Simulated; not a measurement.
# Zr8C4S4, r2SCAN: a self-consistent calculation at fixed positions

Program: an electronic-structure code (development build), plane waves with its own PAW datasets. The cell is a slab in vacuum. It was generated, and needn't be a real material.

## Input

Lengths are in Å, energies in eV and positions fractional. Keys for the starting density, mixing and convergence are left out.

```yaml
crystal:
  lattice:
    - [3.448797, 0.0, 0.0]
    - [-0.009167, 12.320855, 0.0]
    - [0.0, 0.0, 20.37055263]
  atoms:
    - { symbol: Zr, position: [0.607689, 0.096412, 0.42655761] }
    - { symbol: Zr, position: [0.118718, 0.077866, 0.56273828] }
    - { symbol: Zr, position: [0.054997, 0.599584, 0.46622569] }
    - { symbol: Zr, position: [0.615678, 0.611667, 0.60937179] }
    - { symbol: Zr, position: [0.582203, 0.419789, 0.40371162] }
    - { symbol: Zr, position: [0.045382, 0.419351, 0.56493727] }
    - { symbol: Zr, position: [0.059037, 0.886984, 0.47380966] }
    - { symbol: Zr, position: [0.557473, 0.885127, 0.62236662] }
    - { symbol: C, position: [0.94679, 0.000801, 0.3782041] }
    - { symbol: C, position: [0.502536, 0.017202, 0.5076169] }
    - { symbol: C, position: [0.07965, 0.516943, 0.37763338] }
    - { symbol: C, position: [0.564786, 0.539219, 0.49753055] }
    - { symbol: S, position: [0.059988, 0.257274, 0.46857363] }
    - { symbol: S, position: [0.552758, 0.260769, 0.6145553] }
    - { symbol: S, position: [0.631033, 0.759136, 0.40438268] }
    - { symbol: S, position: [0.026228, 0.733396, 0.57155698] }
kpoints:
  mp_grid: { grid: [5, 2, 1], shift: [0.5, 0.5, 0.0] }
magnetization:
  spin_polarized: false
scf:
  occupations: { method: fermi_dirac }
hamiltonian:
  pseudopotentials: { kind: paw }
  xc: r2scan
basis:
  ecutwfc: 500
```

## Result

- Free energy: -38192.1822 eV per cell, -2387.0114 eV per atom (its zero depends on the PAW datasets)
- Energy extrapolated to zero smearing: -38191.9931 eV per cell
- Valence electrons: 136
- k-points at the start of the run: 5
- Spin: not polarised

Electrons near each atom are the smooth valence density's integral over a sphere (radii in Å: Zr 1.40, C 1.06, S 1.32). The spheres may overlap, only waves up to 11 Å⁻¹ are summed, and the values aren't ionic charges.

| Atom | Electrons |
|---|---|
| Zr 1 | 10.63 |
| Zr 2 | 10.31 |
| Zr 3 | 10.79 |
| Zr 4 | 10.27 |
| Zr 5 | 10.13 |
| Zr 6 | 9.87 |
| Zr 7 | 10.00 |
| Zr 8 | 9.88 |
| C 9 | 3.58 |
| C 10 | 4.21 |
| C 11 | 3.77 |
| C 12 | 4.06 |
| S 13 | 5.39 |
| S 14 | 5.25 |
| S 15 | 5.27 |
| S 16 | 5.78 |

Long-wave Fourier components of the smooth valence density, as the integral over the cell of the density times exp(-iG·r), in electrons:

| h k l | d, Å | Re | Im |
|---|---|---|---|
| 0 0 1 | 20.371 | -117 | 4.97 |
| 0 1 0 | 12.321 | -2.04 | 7.06 |
| 0 1 1 | 10.543 | -3.40 | -3.43 |
| 0 1 -1 | 10.543 | 6.29 | -7.18 |
| 0 0 2 | 10.185 | 68.6 | -5.63 |
| 0 1 2 | 7.850 | 6.62 | -0.58 |
| 0 1 -2 | 7.850 | -6.20 | 3.44 |
| 0 0 3 | 6.790 | -16.1 | 1.22 |
| 0 2 0 | 6.160 | 21.3 | -3.08 |
| 0 1 3 | 5.947 | -6.11 | 1.74 |
| 0 1 -3 | 5.947 | 1.19 | 1.41 |
| 0 2 1 | 5.897 | -19.5 | -1.98 |
| 0 2 -1 | 5.897 | -17.9 | 9.90 |
| 0 2 2 | 5.271 | 13.2 | 2.07 |

This state isn't known to be the ground state.
